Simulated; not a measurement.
# Se2CrCu, r2SCAN with spin-orbit coupling: a self-consistent calculation at fixed positions

Program: an electronic-structure code (development build), plane waves with its own PAW datasets. The cell is strained, with displaced atoms. It was generated, and needn't be a real material.

## Input

Lengths are in Å, energies in eV and positions fractional. Keys for the starting density, mixing and convergence are left out.

```yaml
crystal:
  lattice:
    - [3.591125, 0.05276, -0.017265]
    - [-1.749871, 3.135669, 0.063318]
    - [-1.810761, 1.138932, 6.607382]
  atoms:
    - { symbol: Se, position: [0.006401, 0.983934, 0.999924] }
    - { symbol: Se, position: [0.118698, 0.878068, 0.376848] }
    - { symbol: Cr, position: [0.72428, 0.242852, 0.209954] }
    - { symbol: Cu, position: [0.28663, 0.747914, 0.786419] }
kpoints:
  mp_grid: { grid: [6, 6, 3], shift: [0.5, 0.0, 0.0] }
magnetization:
  noncollinear: true
  spin_orbit: true
scf:
  occupations: { method: cold, width: 0.1132 }
hamiltonian:
  pseudopotentials: { kind: paw_fr }
  xc: r2scan
basis:
  ecutwfc: 500
```

## Result

- Free energy: -20959.6703 eV per cell, -5239.9176 eV per atom (its zero depends on the PAW datasets)
- Energy extrapolated to zero smearing: -20959.6712 eV per cell
- Valence electrons: 65
- k-points at the start of the run: 54
- Spin: spinor wavefunctions, with every site's spin moment under 0.01 μB

Electrons near each atom are the smooth valence density's integral over a sphere (radii in Å: Se 1.40, Cr 1.40, Cu 1.40). The spheres may overlap, only waves up to 11 Å⁻¹ are summed, and the values aren't ionic charges.

| Atom | Electrons |
|---|---|
| Se 1 | 15.39 |
| Se 2 | 15.38 |
| Cr 3 | 13.74 |
| Cu 4 | 18.30 |

Long-wave Fourier components of the smooth valence density, as its integral over the cell times exp(-iG·r), in electrons:

| h k l | d, Å | Re | Im |
|---|---|---|---|
| 0 0 1 | 6.577 | 11.3 | -5.10 |
| 0 0 2 | 3.289 | -10.5 | 13.4 |
| 1 0 0 | 3.126 | 14.4 | -12.9 |
| 0 1 0 | 3.103 | 19.3 | 14.0 |
| 1 -1 -1 | 3.058 | 17.0 | 12.0 |
| 0 1 1 | 3.040 | -12.8 | -9.48 |
| 1 0 -1 | 3.003 | -13.7 | 11.3 |
| 1 -1 0 | 2.921 | -12.0 | -9.75 |
| 1 0 1 | 2.672 | 20.3 | -3.34 |
| 1 -1 -2 | 2.645 | 21.3 | -2.54 |
| 0 1 -1 | 2.620 | 21.5 | 2.63 |
| 0 1 2 | 2.509 | -7.00 | 2.99 |
| 1 0 -2 | 2.458 | -2.51 | -2.19 |
| 1 -1 1 | 2.400 | -6.45 | 0.68 |

A later search on this cell and these settings reached a lower state, so the state above isn't the ground state.
